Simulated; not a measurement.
# Se3Ge2, r2SCAN: a self-consistent calculation at fixed positions

Program: an electronic-structure code (development build), plane waves with its own PAW datasets. The cell is a crystal's, with a point defect. It was generated, and needn't be a real material.

## Input

Lengths are in Å, energies in eV and positions fractional. Keys for the starting density, mixing and convergence are left out.

```yaml
crystal:
  lattice:
    - [-0.003307, 5.944265, -0.061002]
    - [6.185668, -0.003462, -0.051441]
    - [3.132811, 3.022083, -5.082675]
  atoms:
    - { symbol: Se, position: [0.215413, 0.101965, 0.98803] }
    - { symbol: Se, position: [0.318561, 0.633685, 0.971422] }
    - { symbol: Se, position: [0.686396, 0.330194, 0.051424] }
    - { symbol: Ge, position: [0.236469, 0.246147, 0.531179] }
    - { symbol: Ge, position: [0.757579, 0.740859, 0.488911] }
kpoints:
  mp_grid: { grid: [4, 4, 4], shift: [0.5, 0.5, 0.0] }
magnetization:
  spin_polarized: false
scf:
  occupations: { method: gaussian, width: 0.081 }
  lower_state_search: "off"
hamiltonian:
  pseudopotentials: { kind: paw }
  xc: r2scan
basis:
  ecutwfc: 500
```

## Result

- Free energy: -25036.1573 eV per cell, -5007.2315 eV per atom (its zero depends on the PAW datasets)
- Energy extrapolated to zero smearing: -25036.1519 eV per cell
- Valence electrons: 76
- k-points at the start of the run: 32
- Spin: not polarised

Electrons near each atom are the smooth valence density's integral over a sphere (radii in Å: Se 1.40, Ge 1.40). The spheres may overlap, only waves up to 11 Å⁻¹ are summed, and the values aren't ionic charges.

| Atom | Electrons |
|---|---|
| Se 1 | 14.76 |
| Se 2 | 14.69 |
| Se 3 | 14.69 |
| Ge 4 | 12.33 |
| Ge 5 | 12.28 |

Long-wave Fourier components of the smooth valence density, as its integral over the cell times exp(-iG·r), in electrons:

| h k l | d, Å | Re | Im |
|---|---|---|---|
| 0 1 1 | 5.307 | -5.92 | -8.39 |
| 0 1 0 | 5.229 | -5.23 | -10.2 |
| 1 0 1 | 5.162 | 1.08 | -12.8 |
| 1 0 0 | 5.070 | -6.59 | -13.2 |
| 0 0 1 | 5.025 | 17.0 | 0.58 |
| 1 -1 0 | 4.288 | 18.8 | -7.29 |
| 1 1 1 | 4.282 | 41.1 | -11.6 |
| 1 1 2 | 3.303 | -5.22 | -10.7 |
| 1 -1 1 | 3.267 | -26.6 | -1.86 |
| 1 -1 -1 | 3.257 | -17.7 | -8.54 |
| 1 1 0 | 3.218 | -2.43 | -9.41 |
| 0 2 1 | 3.092 | 21.4 | -10.3 |
| 2 0 1 | 2.972 | -8.21 | -3.87 |
| 0 1 2 | 2.966 | -15.0 | -4.01 |

This state isn't known to be the ground state.
